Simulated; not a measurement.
# Co, PBE: a self-consistent calculation at fixed positions

Program: an electronic-structure code (development build), plane waves with its own PAW datasets. The system is an isolated atom, molecule or cluster in a periodic box.

## Input

Lengths are in Å, energies in eV and positions fractional. Keys for the starting density, mixing and convergence are left out.

```yaml
crystal:
  lattice:
    - [9.289756, 0.0, 0.0]
    - [0.0, 10.362111, 0.0]
    - [0.0, 0.0, 10.184752]
  atoms:
    - { symbol: Co, position: [0.481858, 0.861146, 0.899383] }
kpoints:
  mp_grid: { grid: [1, 1, 1], shift: [0.0, 0.0, 0.0] }
magnetization:
  spin_polarized: false
scf:
  occupations: { method: fermi_dirac }
  lower_state_search: "off"
hamiltonian:
  pseudopotentials: { kind: paw }
  xc: pbe
basis:
  ecutwfc: 420
```

## Result

- Free energy: -5119.7272 eV per cell, -5119.7272 eV per atom (its zero depends on the PAW datasets)
- Energy extrapolated to zero smearing: -5119.4011 eV per cell
- Valence electrons: 17
- k-points at the start of the run: 1
- Spin: not polarised

Electrons near each atom are the smooth valence density's integral over a sphere (radii in Å: Co 1.39). The spheres may overlap, only waves up to 11 Å⁻¹ are summed, and the values aren't ionic charges.

| Atom | Electrons |
|---|---|
| Co 1 | 15.76 |

Long-wave Fourier components of the smooth valence density, as its integral over the cell times exp(-iG·r), in electrons:

| h k l | d, Å | Re | Im |
|---|---|---|---|
| 0 1 0 | 10.362 | 10.6 | 12.6 |
| 0 0 1 | 10.185 | 13.3 | 9.71 |
| 1 0 0 | 9.290 | -16.2 | -1.86 |
| 0 1 1 | 7.264 | 1.05 | 15.9 |
| 0 1 -1 | 7.264 | 15.5 | 3.79 |
| 1 1 0 | 6.917 | -8.73 | -13.2 |
| 1 -1 0 | 6.917 | -11.5 | 10.9 |
| 1 0 1 | 6.864 | -11.6 | -10.7 |
| 1 0 -1 | 6.864 | -13.7 | 7.83 |
| 1 1 1 | 5.722 | 0.73 | -15.4 |
| 1 1 -1 | 5.722 | -14.4 | -5.33 |
| 1 -1 1 | 5.722 | -15.3 | 1.94 |
| 1 -1 -1 | 5.722 | -2.75 | 15.1 |
| 0 2 0 | 5.181 | -2.61 | 14.8 |

This state isn't known to be the ground state.
